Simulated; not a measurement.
# Br8PdGa2, PBE: a self-consistent calculation at fixed positions

Program: an electronic-structure code (development build), plane waves with its own PAW datasets. The cell is strained, with displaced atoms. It was generated, and needn't be a real material.

## Input

Lengths are in Å, energies in eV and positions fractional. Keys for the starting density, mixing and convergence are left out.

```yaml
crystal:
  lattice:
    - [6.167137, 4.016223, -0.023977]
    - [6.113645, -3.9323, -0.009402]
    - [0.563996, 0.016706, -7.029067]
  atoms:
    - { symbol: Br, position: [0.320754, 0.902217, 0.844674] }
    - { symbol: Br, position: [0.10311, 0.666897, 0.132997] }
    - { symbol: Br, position: [0.67191, 0.092362, 0.151116] }
    - { symbol: Br, position: [0.893446, 0.329002, 0.859097] }
    - { symbol: Br, position: [0.385074, 0.375945, 0.715451] }
    - { symbol: Br, position: [0.617107, 0.609056, 0.296074] }
    - { symbol: Pd, position: [0.00577, 0.003937, 0.99557] }
    - { symbol: Br, position: [0.166152, 0.171174, 0.36224] }
    - { symbol: Br, position: [0.82867, 0.834009, 0.627679] }
    - { symbol: Ga, position: [0.205457, 0.217607, 0.664338] }
    - { symbol: Ga, position: [0.783365, 0.79014, 0.335689] }
kpoints:
  mp_grid: { grid: [3, 3, 3], shift: [0.5, 0.0, 0.5] }
magnetization:
  spin_polarized: false
scf:
  occupations: { method: cold, width: 0.1683 }
  lower_state_search: "off"
hamiltonian:
  pseudopotentials: { kind: paw }
  xc: pbe
basis:
  ecutwfc: 420
```

## Result

- Free energy: -36811.0744 eV per cell, -3346.4613 eV per atom (its zero depends on the PAW datasets)
- Energy extrapolated to zero smearing: -36811.0744 eV per cell
- Valence electrons: 100
- k-points at the start of the run: 14
- Spin: not polarised

Electrons near each atom are the smooth valence density's integral over a sphere (radii in Å: Br 1.40, Pd 1.40, Ga 1.40). The spheres may overlap, only waves up to 11 Å⁻¹ are summed, and the values aren't ionic charges.

| Atom | Electrons |
|---|---|
| Br 1 | 6.21 |
| Br 2 | 6.13 |
| Br 3 | 6.14 |
| Br 4 | 6.19 |
| Br 5 | 6.22 |
| Br 6 | 6.19 |
| Pd 7 | 17.51 |
| Br 8 | 6.14 |
| Br 9 | 6.19 |
| Ga 10 | 12.49 |
| Ga 11 | 12.52 |

Long-wave Fourier components of the smooth valence density, as its integral over the cell times exp(-iG·r), in electrons:

| h k l | d, Å | Re | Im |
|---|---|---|---|
| 0 0 1 | 7.027 | 7.67 | 0.56 |
| 1 0 0 | 6.706 | 22.9 | -0.28 |
| 0 1 0 | 6.626 | 22.5 | -0.93 |
| 1 1 0 | 6.119 | -6.13 | -1.04 |
| 1 0 1 | 4.973 | 34.5 | -0.23 |
| 0 1 1 | 4.925 | 33.0 | -0.23 |
| 1 1 1 | 4.816 | 37.4 | 0.45 |
| 1 0 -1 | 4.739 | -7.36 | -2.10 |
| 0 1 -1 | 4.723 | -7.66 | -0.67 |
| 1 1 -1 | 4.437 | 20.8 | -1.05 |
| 1 -1 0 | 3.974 | 36.0 | 0.84 |
| 2 1 0 | 3.649 | -4.47 | -2.13 |
| 1 2 0 | 3.610 | -4.60 | -0.40 |
| 0 0 2 | 3.514 | -6.87 | 1.02 |

This state isn't known to be the ground state.
